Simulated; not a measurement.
# O6Eu2Pt2, PBE: a self-consistent calculation at fixed positions

Program: an electronic-structure code (development build), plane waves with its own PAW datasets. The cell is a known structure type with other elements put in, then strained and with its atoms displaced. It was generated, and needn't be a real material.

## Input

Lengths are in Å, energies in eV and positions fractional. Keys for the starting density, mixing and convergence are left out.

```yaml
crystal:
  lattice:
    - [3.31733, 0.006562, 0.045991]
    - [1.648252, -5.301461, 0.082084]
    - [-0.108173, 0.087583, -7.712465]
  atoms:
    - { symbol: O, position: [0.929524, 0.176475, 0.743913] }
    - { symbol: O, position: [0.124665, 0.823372, 0.270087] }
    - { symbol: Eu, position: [0.245042, 0.475771, 0.763857] }
    - { symbol: Eu, position: [0.734268, 0.529542, 0.291762] }
    - { symbol: O, position: [0.575736, 0.771896, 0.959334] }
    - { symbol: O, position: [0.379456, 0.233984, 0.445332] }
    - { symbol: O, position: [0.336256, 0.245324, 0.054858] }
    - { symbol: O, position: [0.511293, 0.760901, 0.517716] }
    - { symbol: Pt, position: [0.939624, 0.029351, 0.979048] }
    - { symbol: Pt, position: [0.01407, 0.011523, 0.490918] }
kpoints:
  mp_grid: { grid: [6, 4, 3], shift: [0.0, 0.0, 0.5] }
magnetization:
  spin_polarized: true
scf:
  occupations: { method: fermi_dirac }
hamiltonian:
  pseudopotentials: { kind: paw }
  xc: pbe
basis:
  ecutwfc: 420
```

## Result

- Free energy: -45981.9955 eV per cell, -4598.1996 eV per atom (its zero depends on the PAW datasets)
- Energy extrapolated to zero smearing: -45981.8302 eV per cell
- Valence electrons: 106
- k-points at the start of the run: 38
- Spin: collinear
- Total spin moment of the cell: about 0.0 μB

Electrons near each atom are the smooth valence density's integral over a sphere (radii in Å: O 0.95, Eu 1.40, Pt 1.40). The spheres may overlap, only waves up to 11 Å⁻¹ are summed, and the values aren't ionic charges. The spin moments are the program's own, from other spheres that don't overlap.

| Atom | Electrons | Spin moment, μB |
|---|---|---|
| O 1 | 5.72 | 0.05 |
| O 2 | 5.69 | -0.04 |
| Eu 3 | 14.84 | -6.29 |
| Eu 4 | 14.96 | 6.13 |
| O 5 | 5.56 | 0.02 |
| O 6 | 5.65 | 0.01 |
| O 7 | 5.59 | 0.00 |
| O 8 | 5.78 | 0.00 |
| Pt 9 | 17.01 | 0.02 |
| Pt 10 | 17.52 | 0.04 |

Long-wave Fourier components of the smooth valence density, as its integral over the cell times exp(-iG·r), in electrons:

| h k l | d, Å | Re | Im |
|---|---|---|---|
| 0 0 1 | 7.709 | -3.81 | -0.12 |
| 0 1 0 | 5.304 | 9.49 | -3.38 |
| 0 1 -1 | 4.416 | -6.93 | -3.42 |
| 0 1 1 | 4.324 | 9.75 | -2.29 |
| 0 0 2 | 3.854 | 10.7 | 14.9 |
| 1 0 0 | 3.169 | 13.8 | -2.85 |
| 1 1 0 | 3.161 | 16.5 | -4.16 |
| 0 1 -2 | 3.152 | 39.9 | 0.46 |
| 0 1 2 | 3.085 | 34.0 | -3.19 |
| 1 1 -1 | 2.960 | 8.67 | 6.19 |
| 1 0 -1 | 2.952 | -9.83 | -0.36 |
| 1 0 1 | 2.911 | 10.6 | 5.80 |
| 1 1 1 | 2.891 | -14.4 | 7.84 |
| 0 2 0 | 2.652 | 13.4 | -4.67 |

This state isn't known to be the ground state.
